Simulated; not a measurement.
# Se4Cr2K2, RPBE with spin-orbit coupling: a self-consistent calculation at fixed positions

Program: an electronic-structure code (development build), plane waves with its own PAW datasets. The cell matches entry 4004049 of the Crystallography Open Database, at 0.995 times its volume per atom.

## Input

Lengths are in Å, energies in eV and positions fractional. Keys for the starting density, mixing and convergence are left out.

```yaml
crystal:
  lattice:
    - [0.0, 3.794724, 0.0]
    - [6.573282, -3.794724, 0.0]
    - [-1.093973, 1.897362, -7.379607]
  atoms:
    - { symbol: Se, position: [0.77273, 0.363575, 0.18169] }
    - { symbol: Se, position: [0.77273, 0.863575, 0.18169] }
    - { symbol: Se, position: [0.22727, 0.136425, 0.81831] }
    - { symbol: Se, position: [0.22727, 0.636425, 0.81831] }
    - { symbol: Cr, position: [0.5, 0.0, 0.0], spin: 3, spin_axis: [-0.14212, 0.24648, -0.95867] }
    - { symbol: Cr, position: [0.5, 0.5, 0.0], spin: 3, spin_axis: [-0.14212, 0.24648, -0.95867] }
    - { symbol: K, position: [0.0, 0.25, 0.5] }
    - { symbol: K, position: [0.0, 0.75, 0.5] }
kpoints:
  mp_grid: { grid: [6, 3, 3], shift: [0.5, 0.5, 0.0] }
magnetization:
  noncollinear: true
  spin_orbit: true
scf:
  occupations: { method: cold, width: 0.1385 }
hamiltonian:
  pseudopotentials: { kind: paw_fr }
  xc: rpbe
basis:
  ecutwfc: 420
```

## Result

- Free energy: -31756.6016 eV per cell, -3969.5752 eV per atom (its zero depends on the PAW datasets)
- Energy extrapolated to zero smearing: -31756.6016 eV per cell
- Valence electrons: 110
- k-points at the start of the run: 27
- Spin: spinor wavefunctions
- Total spin moment of the cell: about (-1.5, 0.7, -5.8) μB

Electrons near each atom are the smooth valence density's integral over a sphere (radii in Å: Se 1.40, Cr 1.40, K 1.40). The spheres may overlap, only waves up to 11 Å⁻¹ are summed, and the values aren't ionic charges. The spin moments are the program's own, under a smooth weight round each atom that overlaps its neighbours', so an atom can show some of a neighbour's spin and they needn't add up to the total.

| Atom | Electrons | Spin moment (x, y, z), μB |
|---|---|---|
| Se 1 | 15.13 | 0.01, 0.00, 0.04 |
| Se 2 | 15.13 | 0.01, 0.00, 0.04 |
| Se 3 | 15.13 | 0.01, 0.00, 0.04 |
| Se 4 | 15.13 | 0.01, 0.00, 0.04 |
| Cr 5 | 13.23 | -0.68, 0.30, -2.65 |
| Cr 6 | 13.23 | -0.68, 0.30, -2.65 |
| K 7 | 7.89 | 0.00, 0.00, 0.00 |
| K 8 | 7.89 | 0.00, 0.00, 0.00 |

Long-wave Fourier components of the smooth valence density, as its integral over the cell times exp(-iG·r), in electrons:

| h k l | d, Å | Re | Im |
|---|---|---|---|
| 0 0 1 | 7.380 | 34.9 | 0.00 |
| 0 0 2 | 3.690 | 0.42 | 0.00 |
| 0 2 0 | 3.251 | 2.24 | 0.00 |
| 1 0 0 | 3.251 | -2.27 | 0.00 |
| 1 -2 1 | 3.251 | -2.27 | 0.00 |
| 1 0 1 | 3.151 | 13.5 | 0.00 |
| 1 -2 0 | 3.151 | 13.5 | 0.00 |
| 0 2 -1 | 3.151 | -13.5 | 0.00 |
| 0 2 1 | 2.826 | 62.8 | 0.00 |
| 1 0 -1 | 2.826 | -62.8 | 0.00 |
| 1 -2 2 | 2.826 | -62.8 | 0.00 |
| 1 0 2 | 2.639 | 17.9 | 0.00 |
| 1 -2 -1 | 2.639 | 17.9 | 0.00 |
| 0 2 -2 | 2.639 | -17.8 | 0.00 |

This state isn't known to be the ground state.
